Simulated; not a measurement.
# Pb3Ce, PBE: a self-consistent calculation at fixed positions

Program: an electronic-structure code (development build), plane waves with its own PAW datasets. The cell is a known structure type with other elements put in, then strained and with its atoms displaced. It was generated, and needn't be a real material.

## Input

Lengths are in Å, energies in eV and positions fractional. Keys for the starting density, mixing and convergence are left out.

```yaml
crystal:
  lattice:
    - [5.098266, 0.003629, -0.132011]
    - [0.003629, 5.099997, 0.18977]
    - [-0.132011, 0.18977, 4.844354]
  atoms:
    - { symbol: Pb, position: [0.985446, 0.538641, 0.515368] }
    - { symbol: Pb, position: [0.569618, 0.006045, 0.507294] }
    - { symbol: Pb, position: [0.561039, 0.478479, 0.99879] }
    - { symbol: Ce, position: [0.017655, 0.933222, 0.001614] }
kpoints:
  mp_grid: { grid: [4, 4, 4], shift: [0.5, 0.0, 0.5] }
magnetization:
  spin_polarized: true
scf:
  occupations: { method: methfessel_paxton, width: 0.1806 }
hamiltonian:
  pseudopotentials: { kind: paw }
  xc: pbe
basis:
  ecutwfc: 420
```

## Result

- Free energy: -42295.5275 eV per cell, -10573.8819 eV per atom (its zero depends on the PAW datasets)
- Energy extrapolated to zero smearing: -42295.5283 eV per cell
- Valence electrons: 54
- k-points at the start of the run: 32
- Spin: collinear
- Total spin moment of the cell: about 1.2 μB

Electrons near each atom are the smooth valence density's integral over a sphere (radii in Å: Pb 1.40, Ce 1.40). The spheres may overlap, only waves up to 11 Å⁻¹ are summed, and the values aren't ionic charges. The spin moments are the program's own, from other spheres that don't overlap.

| Atom | Electrons | Spin moment, μB |
|---|---|---|
| Pb 1 | 12.09 | 0.03 |
| Pb 2 | 12.05 | 0.01 |
| Pb 3 | 12.03 | 0.02 |
| Ce 4 | 9.34 | 0.97 |

Long-wave Fourier components of the smooth valence density, as its integral over the cell times exp(-iG·r), in electrons:

| h k l | d, Å | Re | Im |
|---|---|---|---|
| 1 0 0 | 5.093 | -0.97 | 8.85 |
| 0 1 0 | 5.089 | -3.00 | 4.14 |
| 0 0 1 | 4.829 | -2.70 | 1.53 |
| 0 1 1 | 3.644 | -3.83 | -1.05 |
| 1 1 0 | 3.608 | -2.47 | 5.14 |
| 1 0 -1 | 3.601 | -2.81 | -2.20 |
| 1 -1 0 | 3.591 | -3.75 | -6.83 |
| 1 0 1 | 3.414 | -3.42 | -1.37 |
| 0 1 -1 | 3.376 | -3.54 | -0.07 |
| 1 -1 -1 | 3.017 | 24.4 | -5.55 |
| 1 1 1 | 2.913 | 24.4 | -5.76 |
| 1 1 -1 | 2.868 | 24.4 | -3.80 |
| 1 -1 1 | 2.763 | 22.0 | -6.69 |
| 2 0 0 | 2.546 | 17.7 | -8.51 |

This state isn't known to be the ground state. An open f shell has many self-consistent states, and a run often ends in a higher one.
